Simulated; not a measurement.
# F6TiRb2Bi, r2SCAN: a self-consistent calculation at fixed positions

Program: an electronic-structure code (development build), plane waves with its own PAW datasets. The cell is a known structure type with other elements put in, at an estimated volume. It was generated, and needn't be a real material.

## Input

Lengths are in Å, energies in eV and positions fractional. Keys for the starting density, mixing and convergence are left out.

```yaml
crystal:
  lattice:
    - [0.0, 4.51313921, 4.51313921]
    - [4.51313921, 0.0, 4.51313921]
    - [4.51313921, 4.51313921, 0.0]
  atoms:
    - { symbol: F, position: [0.765, 0.235, 0.235] }
    - { symbol: F, position: [0.235, 0.765, 0.235] }
    - { symbol: F, position: [0.235, 0.765, 0.765] }
    - { symbol: F, position: [0.765, 0.235, 0.765] }
    - { symbol: F, position: [0.235, 0.235, 0.765] }
    - { symbol: F, position: [0.765, 0.765, 0.235] }
    - { symbol: Ti, position: [0.5, 0.5, 0.5] }
    - { symbol: Rb, position: [0.25, 0.25, 0.25] }
    - { symbol: Rb, position: [0.75, 0.75, 0.75] }
    - { symbol: Bi, position: [0.0, 0.0, 0.0] }
kpoints:
  mp_grid: { grid: [4, 4, 4], shift: [0.0, 0.0, 0.0] }
magnetization:
  spin_polarized: false
scf:
  occupations: { method: fermi_dirac }
  lower_state_search: "off"
hamiltonian:
  pseudopotentials: { kind: paw }
  xc: r2scan
basis:
  ecutwfc: 500
```

## Result

- Free energy: -26334.5499 eV per cell, -2633.4550 eV per atom (its zero depends on the PAW datasets)
- Energy extrapolated to zero smearing: -26334.3180 eV per cell
- Valence electrons: 87
- k-points at the start of the run: 8
- Spin: not polarised

Electrons near each atom are the smooth valence density's integral over a sphere (radii in Å: F 0.96, Ti 1.40, Rb 1.40, Bi 1.40). The spheres may overlap, only waves up to 11 Å⁻¹ are summed, and the values aren't ionic charges.

| Atom | Electrons |
|---|---|
| F 1 | 6.75 |
| F 2 | 6.75 |
| F 3 | 6.75 |
| F 4 | 6.75 |
| F 5 | 6.75 |
| F 6 | 6.75 |
| Ti 7 | 10.59 |
| Rb 8 | 7.45 |
| Rb 9 | 7.45 |
| Bi 10 | 13.03 |

Long-wave Fourier components of the smooth valence density, as its integral over the cell times exp(-iG·r), in electrons:

| h k l | d, Å | Re | Im |
|---|---|---|---|
| 0 0 1 | 5.211 | 5.38 | 0.00 |
| 0 1 0 | 5.211 | 5.38 | 0.00 |
| 1 0 0 | 5.211 | 5.38 | 0.00 |
| 1 1 1 | 5.211 | 5.38 | 0.00 |
| 0 1 1 | 4.513 | 20.9 | 0.00 |
| 1 0 1 | 4.513 | 20.9 | 0.00 |
| 1 1 0 | 4.513 | 20.9 | 0.00 |
| 0 1 -1 | 3.191 | 14.0 | 0.00 |
| 1 0 -1 | 3.191 | 14.0 | 0.00 |
| 1 1 2 | 3.191 | 14.0 | 0.00 |
| 1 -1 0 | 3.191 | 14.0 | 0.00 |
| 1 2 1 | 3.191 | 14.0 | 0.00 |
| 2 1 1 | 3.191 | 14.0 | 0.00 |
| 0 1 2 | 2.721 | -0.70 | 0.00 |

This state isn't known to be the ground state.
